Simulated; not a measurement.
# AuIrS3, a composed functional: a self-consistent calculation at fixed positions

Program: an electronic-structure code (development build), plane waves with its own PAW datasets. The cell is a known structure type with other elements put in, at an estimated volume. It was generated, and needn't be a real material.

## Input

Lengths are in Å, energies in eV and positions fractional. Keys for the starting density, mixing and convergence are left out.

```yaml
crystal:
  lattice:
    - [4.432488, 0.0, 0.0]
    - [0.0, 4.432488, 0.0]
    - [0.0, 0.0, 4.432488]
  atoms:
    - { symbol: Au, position: [0.5, 0.5, 0.5] }
    - { symbol: Ir, position: [0.0, 0.0, 0.0] }
    - { symbol: S, position: [0.0, 0.5, 0.0] }
    - { symbol: S, position: [0.5, 0.0, 0.0] }
    - { symbol: S, position: [0.0, 0.0, 0.5] }
kpoints:
  mp_grid: { grid: [4, 4, 4], shift: [0.5, 0.5, 0.5] }
magnetization:
  spin_polarized: false
scf:
  occupations: { method: fermi_dirac }
  lower_state_search: "off"
hamiltonian:
  pseudopotentials: { kind: paw }
  xc: { exchange: pbe, correlation: none }
basis:
  ecutwfc: 420
```

## Result

- Free energy: -27472.3769 eV per cell, -5494.4754 eV per atom (its zero depends on the PAW datasets)
- Energy extrapolated to zero smearing: -27472.2570 eV per cell
- Valence electrons: 54
- k-points at the start of the run: 4
- Spin: not polarised

Electrons near each atom are the smooth valence density's integral over a sphere (radii in Å: Au 1.40, Ir 1.40, S 1.32). The spheres may overlap, only waves up to 11 Å⁻¹ are summed, and the values aren't ionic charges.

| Atom | Electrons |
|---|---|
| Au 1 | 17.56 |
| Ir 2 | 16.77 |
| S 3 | 5.62 |
| S 4 | 5.62 |
| S 5 | 5.62 |

Long-wave Fourier components of the smooth valence density, as its integral over the cell times exp(-iG·r), in electrons:

| h k l | d, Å | Re | Im |
|---|---|---|---|
| 0 0 1 | 4.433 | 1.97 | 0.00 |
| 0 1 0 | 4.433 | 1.97 | 0.00 |
| 1 0 0 | 4.433 | 1.97 | 0.00 |
| 0 1 1 | 3.134 | 19.6 | 0.00 |
| 0 1 -1 | 3.134 | 19.6 | 0.00 |
| 1 0 1 | 3.134 | 19.6 | 0.00 |
| 1 0 -1 | 3.134 | 19.6 | 0.00 |
| 1 1 0 | 3.134 | 19.6 | 0.00 |
| 1 -1 0 | 3.134 | 19.6 | 0.00 |
| 1 1 1 | 2.559 | -7.32 | 0.00 |
| 1 1 -1 | 2.559 | -7.32 | 0.00 |
| 1 -1 1 | 2.559 | -7.32 | 0.00 |
| 1 -1 -1 | 2.559 | -7.32 | 0.00 |
| 0 0 2 | 2.216 | 18.9 | 0.00 |

This state isn't known to be the ground state.
